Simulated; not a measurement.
# Ti2S3PdLi2, PBE: a self-consistent calculation at fixed positions

Program: an electronic-structure code (development build), plane waves with its own PAW datasets. The cell is a crystal's, with a point defect. It was generated, and needn't be a real material.

## Input

Lengths are in Å, energies in eV and positions fractional. Keys for the starting density, mixing and convergence are left out.

```yaml
crystal:
  lattice:
    - [5.058853, 2.926686, -0.00749]
    - [-1.673984, 2.905381, 0.035126]
    - [-0.038119, 0.050551, 5.986152]
  atoms:
    - { symbol: Ti, position: [0.993897, 0.920798, 0.000404] }
    - { symbol: Ti, position: [0.534266, 0.536898, 0.971447] }
    - { symbol: S, position: [0.160888, 0.498757, 0.177123] }
    - { symbol: Pd, position: [0.631977, 0.932729, 0.260307] }
    - { symbol: S, position: [0.337285, 0.02677, 0.782269] }
    - { symbol: S, position: [0.847706, 0.461933, 0.687983] }
    - { symbol: Li, position: [0.000588, 0.019407, 0.500831] }
    - { symbol: Li, position: [0.491936, 0.49466, 0.570253] }
kpoints:
  mp_grid: { grid: [3, 5, 3], shift: [0.5, 0.0, 0.5] }
magnetization:
  spin_polarized: false
scf:
  occupations: { method: gaussian, width: 0.023 }
  lower_state_search: "off"
hamiltonian:
  pseudopotentials: { kind: paw }
  xc: pbe
total_charge: 2
basis:
  ecutwfc: 420
```

## Result

- Free energy: -15115.2290 eV per cell, -1889.4036 eV per atom (its zero depends on the PAW datasets)
- Energy extrapolated to zero smearing: -15115.2290 eV per cell
- Valence electrons: 64
- k-points at the start of the run: 23
- Spin: not polarised

Electrons near each atom are the smooth valence density's integral over a sphere (radii in Å: Ti 1.40, S 1.32, Pd 1.40, Li 1.40). The spheres may overlap, only waves up to 11 Å⁻¹ are summed, and the values aren't ionic charges.

| Atom | Electrons |
|---|---|
| Ti 1 | 11.21 |
| Ti 2 | 11.16 |
| S 3 | 5.56 |
| Pd 4 | 17.21 |
| S 5 | 5.49 |
| S 6 | 5.32 |
| Li 7 | 3.14 |
| Li 8 | 3.34 |

Long-wave Fourier components of the smooth valence density, as its integral over the cell times exp(-iG·r), in electrons:

| h k l | d, Å | Re | Im |
|---|---|---|---|
| 0 0 1 | 5.985 | 15.8 | -8.06 |
| 1 0 0 | 5.844 | -7.65 | 9.92 |
| 1 0 -1 | 4.187 | -7.21 | -6.97 |
| 1 0 1 | 4.176 | 7.83 | 3.51 |
| 0 1 0 | 3.353 | 7.63 | 9.18 |
| 0 0 2 | 2.993 | -0.53 | -0.65 |
| 0 1 1 | 2.951 | 4.48 | -4.82 |
| 2 0 0 | 2.922 | 13.1 | -11.2 |
| 1 1 0 | 2.910 | 1.78 | 2.88 |
| 1 -1 0 | 2.906 | 9.31 | 6.08 |
| 0 1 -1 | 2.899 | -6.37 | 15.0 |
| 1 0 -2 | 2.667 | 8.71 | -0.86 |
| 1 0 2 | 2.661 | 6.85 | -8.76 |
| 1 1 1 | 2.635 | 17.4 | 11.9 |

This state isn't known to be the ground state.
